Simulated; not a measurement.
# KMnF3, a composed functional: a self-consistent calculation at fixed positions

Program: an electronic-structure code (development build), plane waves with its own PAW datasets. The cell is a known structure type with other elements put in, at an estimated volume. It was generated, and needn't be a real material.

## Input

Lengths are in Å, energies in eV and positions fractional. Keys for the starting density, mixing and convergence are left out.

```yaml
crystal:
  lattice:
    - [4.051237, 0.0, 0.0]
    - [0.0, 4.051237, 0.0]
    - [0.0, 0.0, 4.051237]
  atoms:
    - { symbol: K, position: [0.0, 0.0, 0.0] }
    - { symbol: Mn, position: [0.5, 0.5, 0.5], spin: 4.5 }
    - { symbol: F, position: [0.5, 0.5, 0.0] }
    - { symbol: F, position: [0.0, 0.5, 0.5] }
    - { symbol: F, position: [0.5, 0.0, 0.5] }
kpoints:
  mp_grid: { grid: [3, 3, 3], shift: [0, 0, 0] }
magnetization:
  spin_polarized: true
scf:
  occupations: { method: fermi_dirac }
hamiltonian:
  pseudopotentials: { kind: paw }
  xc:
    exchange: pbe
    correlation: pbe
    exx: { coeff: 0.438, omega: 0.192 }
basis:
  ecutwfc: 420
```

## Result

The hybrid ran on the mesh above. Its free energy and density were then corrected to a 5×5×5 mesh, by adding the change that a PBE run showed between the two meshes.

- Free energy: -7868.0038 eV per cell, -1573.6008 eV per atom (its zero depends on the PAW datasets)
- Valence electrons: 45
- k-points at the start of the run: 4
- Spin: collinear
- Total spin moment of the cell: about 5.0 μB

Electrons near each atom are the smooth valence density's integral over a sphere (radii in Å: K 1.40, Mn 1.40, F 0.96). The spheres may overlap, only waves up to 11 Å⁻¹ are summed, and the values aren't ionic charges. The spin moments are the program's own, from other spheres that don't overlap.

| Atom | Electrons | Spin moment, μB |
|---|---|---|
| K 1 | 7.83 | 0.00 |
| Mn 2 | 14.56 | 4.23 |
| F 3 | 6.83 | 0.07 |
| F 4 | 6.83 | 0.07 |
| F 5 | 6.83 | 0.07 |

Long-wave Fourier components of the smooth valence density, as its integral over the cell times exp(-iG·r), in electrons:

| h k l | d, Å | Re | Im |
|---|---|---|---|
| 0 0 1 | 4.051 | -11.8 | 0.00 |
| 0 1 0 | 4.051 | -11.8 | 0.00 |
| 1 0 0 | 4.051 | -11.8 | 0.00 |
| 0 1 1 | 2.865 | 9.49 | 0.00 |
| 0 1 -1 | 2.865 | 9.49 | 0.00 |
| 1 0 1 | 2.865 | 9.49 | 0.00 |
| 1 0 -1 | 2.865 | 9.49 | 0.00 |
| 1 1 0 | 2.865 | 9.49 | 0.00 |
| 1 -1 0 | 2.865 | 9.49 | 0.00 |
| 1 1 1 | 2.339 | 9.12 | 0.00 |
| 1 1 -1 | 2.339 | 9.12 | 0.00 |
| 1 -1 1 | 2.339 | 9.12 | 0.00 |
| 1 -1 -1 | 2.339 | 9.12 | 0.00 |
| 0 0 2 | 2.026 | 23.1 | 0.00 |

This state isn't known to be the ground state.
